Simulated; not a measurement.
# Si2Ag2Co, PBE0: a self-consistent calculation at fixed positions

Program: an electronic-structure code (development build), plane waves with its own PAW datasets. The cell is a known structure type with other elements put in, then strained and with its atoms displaced. It was generated, and needn't be a real material.

## Input

Lengths are in Å, energies in eV and positions fractional. Keys for the starting density, mixing and convergence are left out.

```yaml
crystal:
  lattice:
    - [-0.057321, 3.853894, -0.043618]
    - [3.914579, -0.057321, -0.013002]
    - [1.9454, 1.954551, -5.091212]
  atoms:
    - { symbol: Si, position: [0.36341, 0.342125, 0.23328] }
    - { symbol: Si, position: [0.715942, 0.609154, 0.713735] }
    - { symbol: Ag, position: [0.723408, 0.255478, 0.518587] }
    - { symbol: Ag, position: [0.247951, 0.794954, 0.455727] }
    - { symbol: Co, position: [0.987396, 0.987585, 0.046497] }
kpoints:
  mp_grid: { grid: [3, 3, 2], shift: [0, 0, 0] }
magnetization:
  spin_polarized: false
scf:
  occupations: { method: fermi_dirac }
hamiltonian:
  pseudopotentials: { kind: paw }
  xc: pbe0
basis:
  ecutwfc: 420
```

## Result

The hybrid ran on the mesh above. Its free energy and density were then corrected to a 5×5×4 mesh, by adding the change that a PBE run showed between the two meshes.

- Free energy: -21574.9132 eV per cell, -4314.9826 eV per atom (its zero depends on the PAW datasets)
- Valence electrons: 63
- k-points at the start of the run: 10
- Spin: not polarised

Electrons near each atom are the smooth valence density's integral over a sphere (radii in Å: Si 1.40, Ag 1.40, Co 1.39). The spheres may overlap, only waves up to 11 Å⁻¹ are summed, and the values aren't ionic charges.

| Atom | Electrons |
|---|---|
| Si 1 | 4.08 |
| Si 2 | 4.55 |
| Ag 3 | 18.81 |
| Ag 4 | 19.00 |
| Co 5 | 16.12 |

Long-wave Fourier components of the smooth valence density, as its integral over the cell times exp(-iG·r), in electrons:

| h k l | d, Å | Re | Im |
|---|---|---|---|
| 0 0 1 | 5.062 | -17.5 | -6.96 |
| 0 1 1 | 3.659 | 13.3 | -3.86 |
| 0 1 0 | 3.641 | 15.0 | 0.15 |
| 1 0 1 | 3.627 | 7.18 | -3.29 |
| 1 0 0 | 3.573 | 10.1 | 1.24 |
| 1 -1 0 | 2.787 | -9.46 | -6.54 |
| 1 1 1 | 2.705 | -10.0 | -1.78 |
| 1 0 2 | 2.567 | 17.5 | -3.88 |
| 0 1 2 | 2.565 | 4.90 | -5.20 |
| 0 1 -1 | 2.547 | 4.89 | 5.89 |
| 0 0 2 | 2.531 | 28.4 | -3.54 |
| 1 0 -1 | 2.510 | 17.3 | 3.80 |
| 1 -1 1 | 2.453 | 30.3 | 3.44 |
| 1 -1 -1 | 2.430 | 30.8 | 7.04 |

This state isn't known to be the ground state.
